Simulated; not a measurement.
# HgNa4Cd, r2SCAN: a self-consistent calculation at fixed positions

Program: an electronic-structure code (development build), plane waves with its own PAW datasets. The cell is a known structure type with other elements put in, then strained and with its atoms displaced. It was generated, and needn't be a real material.

## Input

Lengths are in Å, energies in eV and positions fractional. Keys for the starting density, mixing and convergence are left out.

```yaml
crystal:
  lattice:
    - [0.00516, 0.04261, 4.368744]
    - [5.708057, -5.854106, 2.134727]
    - [5.863701, 6.014911, -2.121046]
  atoms:
    - { symbol: Hg, position: [0.054659, 0.032621, 0.002014] }
    - { symbol: Na, position: [0.452782, 0.019162, 0.29734] }
    - { symbol: Na, position: [0.596428, 0.238498, 0.931192] }
    - { symbol: Na, position: [0.118844, 0.991056, 0.749156] }
    - { symbol: Na, position: [0.960134, 0.743102, 0.044172] }
    - { symbol: Cd, position: [0.792705, 0.511295, 0.507098] }
kpoints:
  mp_grid: { grid: [4, 3, 2], shift: [0.5, 0.0, 0.5] }
magnetization:
  spin_polarized: false
scf:
  occupations: { method: fermi_dirac }
  lower_state_search: "off"
hamiltonian:
  pseudopotentials: { kind: paw }
  xc: r2scan
basis:
  ecutwfc: 500
```

## Result

- Free energy: -28047.1078 eV per cell, -4674.5180 eV per atom (its zero depends on the PAW datasets)
- Energy extrapolated to zero smearing: -28047.0534 eV per cell
- Valence electrons: 76
- k-points at the start of the run: 12
- Spin: not polarised

Electrons near each atom are the smooth valence density's integral over a sphere (radii in Å: Hg 1.40, Na 1.40, Cd 1.40). The spheres may overlap, only waves up to 11 Å⁻¹ are summed, and the values aren't ionic charges.

| Atom | Electrons |
|---|---|
| Hg 1 | 18.77 |
| Na 2 | 8.22 |
| Na 3 | 8.48 |
| Na 4 | 8.53 |
| Na 5 | 8.25 |
| Cd 6 | 18.57 |

Long-wave Fourier components of the smooth valence density, as its integral over the cell times exp(-iG·r), in electrons:

| h k l | d, Å | Re | Im |
|---|---|---|---|
| 0 0 1 | 8.413 | 13.3 | 2.22 |
| 0 1 0 | 8.186 | 16.7 | -3.01 |
| 0 1 -1 | 5.953 | 28.9 | -3.89 |
| 0 1 1 | 5.784 | 36.9 | -4.38 |
| 0 0 2 | 4.207 | 29.1 | 3.99 |
| 1 0 0 | 4.127 | 18.2 | 9.15 |
| 0 2 0 | 4.093 | 29.7 | -11.0 |
| 1 1 0 | 4.089 | 7.77 | -15.7 |
| 1 0 -1 | 4.084 | 12.7 | -21.9 |
| 1 1 -1 | 4.076 | 18.4 | 5.63 |
| 0 1 -2 | 3.786 | -23.5 | -5.65 |
| 0 2 -1 | 3.723 | -14.9 | -4.64 |
| 0 1 2 | 3.698 | -4.07 | 5.32 |
| 0 2 1 | 3.639 | -18.9 | -4.67 |

This state isn't known to be the ground state.
